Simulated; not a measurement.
# CuLi4N4H6, a composed functional: a self-consistent calculation at fixed positions

Program: an electronic-structure code (development build), plane waves with its own PAW datasets. The cell is a known structure type with other elements put in, then strained and with its atoms displaced. It was generated, and needn't be a real material.

## Input

Lengths are in Å, energies in eV and positions fractional. Keys for the starting density, mixing and convergence are left out.

```yaml
crystal:
  lattice:
    - [4.639221, 0.021699, -0.008689]
    - [1.091177, 5.799024, 0.018707]
    - [1.50839, 1.031445, 6.123415]
  atoms:
    - { symbol: Cu, position: [0.003852, 0.005401, 0.998535] }
    - { symbol: Li, position: [0.355118, 0.255774, 0.110832] }
    - { symbol: Li, position: [0.646353, 0.754918, 0.885766] }
    - { symbol: Li, position: [0.379114, 0.740867, 0.639567] }
    - { symbol: Li, position: [0.617038, 0.256084, 0.360218] }
    - { symbol: "N", position: [0.387681, 0.812146, 0.818343] }
    - { symbol: "N", position: [0.603575, 0.192039, 0.172937] }
    - { symbol: "N", position: [0.992655, 0.258036, 0.727065] }
    - { symbol: "N", position: [0.024814, 0.747391, 0.267034] }
    - { symbol: H, position: [0.137151, 0.793416, 0.380967] }
    - { symbol: H, position: [0.867152, 0.215532, 0.620729] }
    - { symbol: H, position: [0.118239, 0.577619, 0.225184] }
    - { symbol: H, position: [0.895134, 0.418064, 0.767624] }
    - { symbol: H, position: [0.208401, 0.29234, 0.649878] }
    - { symbol: H, position: [0.780688, 0.701486, 0.354001] }
kpoints:
  mp_grid: { grid: [4, 3, 3], shift: [0.0, 0.5, 0.5] }
magnetization:
  spin_polarized: false
scf:
  occupations: { method: fermi_dirac, width: 0.0142 }
  lower_state_search: "off"
hamiltonian:
  pseudopotentials: { kind: paw }
  xc:
    exchange: { pbe: { weight: 1.0, kappa: 1.226, mu: 0.1236 } }
    correlation: pbesol
basis:
  ecutwfc: 420
```

## Result

- Free energy: -9000.3734 eV per cell, -600.0249 eV per atom (its zero depends on the PAW datasets)
- Energy extrapolated to zero smearing: -9000.3712 eV per cell
- Valence electrons: 57
- k-points at the start of the run: 19
- Spin: not polarised

Electrons near each atom are the smooth valence density's integral over a sphere (radii in Å: Cu 1.40, Li 1.40, N 1.02, H 0.66). The spheres may overlap, only waves up to 11 Å⁻¹ are summed, and the values aren't ionic charges.

| Atom | Electrons |
|---|---|
| Cu 1 | 18.62 |
| Li 2 | 5.19 |
| Li 3 | 4.88 |
| Li 4 | 5.02 |
| Li 5 | 4.82 |
| N 6 | 5.12 |
| N 7 | 5.16 |
| N 8 | 5.35 |
| N 9 | 5.16 |
| H 10 | 0.82 |
| H 11 | 0.83 |
| H 12 | 0.86 |
| H 13 | 0.95 |
| H 14 | 0.91 |
| H 15 | 0.70 |

Long-wave Fourier components of the smooth valence density, as its integral over the cell times exp(-iG·r), in electrons:

| h k l | d, Å | Re | Im |
|---|---|---|---|
| 0 0 1 | 6.122 | 19.5 | 0.31 |
| 0 1 0 | 5.711 | 19.0 | -0.67 |
| 0 1 1 | 4.579 | 15.2 | -0.47 |
| 1 0 0 | 4.459 | 14.2 | -1.13 |
| 1 0 1 | 4.016 | 14.9 | 0.04 |
| 0 1 -1 | 3.864 | 20.0 | -0.88 |
| 1 1 0 | 3.799 | 17.9 | -0.89 |
| 1 1 1 | 3.743 | 33.0 | -0.73 |
| 1 0 -1 | 3.299 | 7.49 | -0.65 |
| 1 -1 0 | 3.286 | 7.01 | 0.09 |
| 0 0 2 | 3.061 | 1.78 | -0.26 |
| 1 -1 1 | 2.962 | 0.87 | -0.02 |
| 0 1 2 | 2.910 | 5.23 | -0.32 |
| 1 1 -1 | 2.880 | -5.89 | -0.05 |

This state isn't known to be the ground state.
